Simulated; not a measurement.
# Sm3Au3Hg2Sb, PBE: a self-consistent calculation at fixed positions

Program: an electronic-structure code (development build), plane waves with its own PAW datasets. The cell is a crystal's, with a point defect. It was generated, and needn't be a real material.

## Input

Lengths are in Å, energies in eV and positions fractional. Keys for the starting density, mixing and convergence are left out.

```yaml
crystal:
  lattice:
    - [3.830386, 6.737771, 0.081089]
    - [-3.881012, 6.767, -0.091955]
    - [0.08651, -0.003136, 4.024282]
  atoms:
    - { symbol: Sm, position: [0.596323, 0.397109, 0.535202] }
    - { symbol: Sm, position: [0.421105, 0.966301, 0.511045] }
    - { symbol: Sm, position: [0.005832, 0.618401, 0.475706] }
    - { symbol: Au, position: [0.006415, 0.998859, 0.48075] }
    - { symbol: Au, position: [0.353437, 0.32612, 0.947791] }
    - { symbol: Au, position: [0.679523, 0.659608, 0.999051] }
    - { symbol: Hg, position: [0.249612, 0.747538, 0.999912] }
    - { symbol: Hg, position: [0.74812, 0.006537, 0.010392] }
    - { symbol: Sb, position: [0.999564, 0.247245, 0.021154] }
kpoints:
  mp_grid: { grid: [3, 3, 5], shift: [0.5, 0.0, 0.5] }
magnetization:
  spin_polarized: false
scf:
  occupations: { method: fermi_dirac }
  lower_state_search: "off"
hamiltonian:
  pseudopotentials: { kind: paw }
  xc: pbe
basis:
  ecutwfc: 420
```

## Result

- Free energy: -98284.9388 eV per cell, -10920.5488 eV per atom (its zero depends on the PAW datasets)
- Energy extrapolated to zero smearing: -98283.6997 eV per cell
- Valence electrons: 160
- k-points at the start of the run: 23
- Spin: not polarised

Electrons near each atom are the smooth valence density's integral over a sphere (radii in Å: Sm 1.40, Au 1.40, Hg 1.40, Sb 1.40). The spheres may overlap, only waves up to 11 Å⁻¹ are summed, and the values aren't ionic charges.

| Atom | Electrons |
|---|---|
| Sm 1 | 13.73 |
| Sm 2 | 13.69 |
| Sm 3 | 13.69 |
| Au 4 | 18.07 |
| Au 5 | 17.92 |
| Au 6 | 17.93 |
| Hg 7 | 18.73 |
| Hg 8 | 18.70 |
| Sb 9 | 13.17 |

Long-wave Fourier components of the smooth valence density, as its integral over the cell times exp(-iG·r), in electrons:

| h k l | d, Å | Re | Im |
|---|---|---|---|
| 1 1 0 | 6.752 | 13.0 | 6.84 |
| 0 1 0 | 6.715 | 10.3 | 7.34 |
| 1 0 0 | 6.671 | 2.77 | 1.97 |
| 0 0 1 | 4.021 | 22.4 | 2.11 |
| 1 2 0 | 3.900 | 17.9 | 2.64 |
| 2 1 0 | 3.874 | 15.0 | -7.43 |
| 1 -1 0 | 3.853 | 11.3 | 0.86 |
| 0 1 -1 | 3.511 | -11.4 | 5.12 |
| 1 0 1 | 3.502 | -6.52 | -7.42 |
| 1 1 -1 | 3.457 | -3.22 | 4.75 |
| 1 1 1 | 3.453 | -8.86 | 3.22 |
| 0 1 1 | 3.392 | -2.22 | -3.80 |
| 1 0 -1 | 3.389 | -12.8 | 11.3 |
| 2 2 0 | 3.376 | 0.44 | 2.39 |

This state isn't known to be the ground state.
